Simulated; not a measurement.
# O2Bi2I2Ca2, r2SCAN: a self-consistent calculation at fixed positions

Program: an electronic-structure code (development build), plane waves with its own PAW datasets. The cell is a known structure type with other elements put in, at an estimated volume. It was generated, and needn't be a real material.

## Input

Lengths are in Å, energies in eV and positions fractional. Keys for the starting density, mixing and convergence are left out.

```yaml
crystal:
  lattice:
    - [3.028603, 3.028603, 0.0]
    - [3.028603, -3.028603, 0.0]
    - [0.0, 0.0, -15.35773]
  atoms:
    - { symbol: O, position: [0.25, 0.25, 0.0] }
    - { symbol: O, position: [0.75, 0.75, 0.0] }
    - { symbol: Bi, position: [0.25, 0.75, 0.9051] }
    - { symbol: Bi, position: [0.75, 0.25, 0.0949] }
    - { symbol: I, position: [0.25, 0.25, 0.5] }
    - { symbol: I, position: [0.75, 0.75, 0.5] }
    - { symbol: Ca, position: [0.25, 0.75, 0.5994] }
    - { symbol: Ca, position: [0.75, 0.25, 0.4006] }
kpoints:
  mp_grid: { grid: [4, 4, 2], shift: [0.0, 0.0, 0.0] }
magnetization:
  spin_polarized: false
scf:
  occupations: { method: fermi_dirac }
  lower_state_search: "off"
hamiltonian:
  pseudopotentials: { kind: paw }
  xc: r2scan
basis:
  ecutwfc: 500
```

## Result

- Free energy: -44649.6344 eV per cell, -5581.2043 eV per atom (its zero depends on the PAW datasets)
- Energy extrapolated to zero smearing: -44649.5459 eV per cell
- Valence electrons: 96
- k-points at the start of the run: 12
- Spin: not polarised

Electrons near each atom are the smooth valence density's integral over a sphere (radii in Å: O 0.95, Bi 1.40, I 1.40, Ca 1.40). The spheres may overlap, only waves up to 11 Å⁻¹ are summed, and the values aren't ionic charges.

| Atom | Electrons |
|---|---|
| O 1 | 5.44 |
| O 2 | 5.44 |
| Bi 3 | 12.44 |
| Bi 4 | 12.44 |
| I 5 | 15.64 |
| I 6 | 15.64 |
| Ca 7 | 8.91 |
| Ca 8 | 8.91 |

Long-wave Fourier components of the smooth valence density, as its integral over the cell times exp(-iG·r), in electrons:

| h k l | d, Å | Re | Im |
|---|---|---|---|
| 0 0 1 | 15.358 | -12.9 | 0.00 |
| 0 0 2 | 7.679 | 57.9 | 0.00 |
| 0 0 3 | 5.119 | -17.3 | 0.00 |
| 0 1 1 | 4.126 | -19.4 | 0.00 |
| 0 1 -1 | 4.126 | 19.4 | 0.00 |
| 1 0 1 | 4.126 | 19.4 | 0.00 |
| 1 0 -1 | 4.126 | -19.4 | 0.00 |
| 0 0 4 | 3.839 | 9.85 | 0.00 |
| 0 1 2 | 3.741 | -5.16 | 0.00 |
| 0 1 -2 | 3.741 | 5.16 | 0.00 |
| 1 0 2 | 3.741 | 5.16 | 0.00 |
| 1 0 -2 | 3.741 | -5.16 | 0.00 |
| 0 1 3 | 3.285 | -28.4 | 0.00 |
| 0 1 -3 | 3.285 | 28.4 | 0.00 |

This state isn't known to be the ground state.
